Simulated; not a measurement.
# Pb2Cl2F2, LDA with spin-orbit coupling: a self-consistent calculation at fixed positions

Program: an electronic-structure code (development build), plane waves with its own PAW datasets. The cell is strained, with displaced atoms. It was generated, and needn't be a real material.

## Input

Lengths are in Å, energies in eV and positions fractional. Keys for the starting density, mixing and convergence are left out.

```yaml
crystal:
  lattice:
    - [4.013479, 0.068596, 0.057899]
    - [0.068596, 4.066193, 0.000699]
    - [0.102066, 0.001232, 7.295552]
  atoms:
    - { symbol: Pb, position: [0.995398, 0.502481, 0.19668] }
    - { symbol: Pb, position: [0.498809, 0.01011, 0.797227] }
    - { symbol: Cl, position: [0.986844, 0.488983, 0.657081] }
    - { symbol: Cl, position: [0.501096, 0.006857, 0.346372] }
    - { symbol: F, position: [0.498066, 0.493265, 0.003646] }
    - { symbol: F, position: [0.996102, 0.995863, 0.000735] }
kpoints:
  mp_grid: { grid: [5, 5, 3], shift: [0.0, 0.5, 0.0] }
magnetization:
  noncollinear: true
  spin_orbit: true
scf:
  occupations: { method: fermi_dirac }
hamiltonian:
  pseudopotentials: { kind: paw_fr }
  xc: lda
basis:
  ecutwfc: 420
```

## Result

- Free energy: -26958.4993 eV per cell, -4493.0832 eV per atom (its zero depends on the PAW datasets)
- Energy extrapolated to zero smearing: -26958.4993 eV per cell
- Valence electrons: 56
- k-points at the start of the run: 38
- Spin: spinor wavefunctions, with every site's spin moment under 0.01 μB

Electrons near each atom are the smooth valence density's integral over a sphere (radii in Å: Pb 1.40, Cl 1.28, F 0.96). The spheres may overlap, only waves up to 11 Å⁻¹ are summed, and the values aren't ionic charges.

| Atom | Electrons |
|---|---|
| Pb 1 | 11.80 |
| Pb 2 | 11.79 |
| Cl 3 | 6.15 |
| Cl 4 | 6.15 |
| F 5 | 6.66 |
| F 6 | 6.66 |

Long-wave Fourier components of the smooth valence density, as its integral over the cell times exp(-iG·r), in electrons:

| h k l | d, Å | Re | Im |
|---|---|---|---|
| 0 0 1 | 7.293 | 14.0 | 0.02 |
| 0 1 0 | 4.064 | 0.00 | -1.10 |
| 1 0 0 | 4.011 | -0.02 | 0.71 |
| 0 0 2 | 3.647 | -5.64 | -0.79 |
| 1 0 1 | 3.557 | 0.42 | -9.26 |
| 0 1 -1 | 3.551 | -1.13 | -9.31 |
| 0 1 1 | 3.550 | 0.34 | 9.43 |
| 1 0 -1 | 3.473 | 0.37 | 8.97 |
| 1 1 0 | 2.905 | -10.3 | 0.52 |
| 1 -1 0 | 2.808 | -9.65 | -1.12 |
| 1 0 2 | 2.737 | 0.54 | -13.5 |
| 1 1 1 | 2.717 | 9.58 | 0.57 |
| 0 1 -2 | 2.715 | -0.37 | -13.2 |
| 0 1 2 | 2.714 | 0.06 | 13.9 |

This state isn't known to be the ground state.
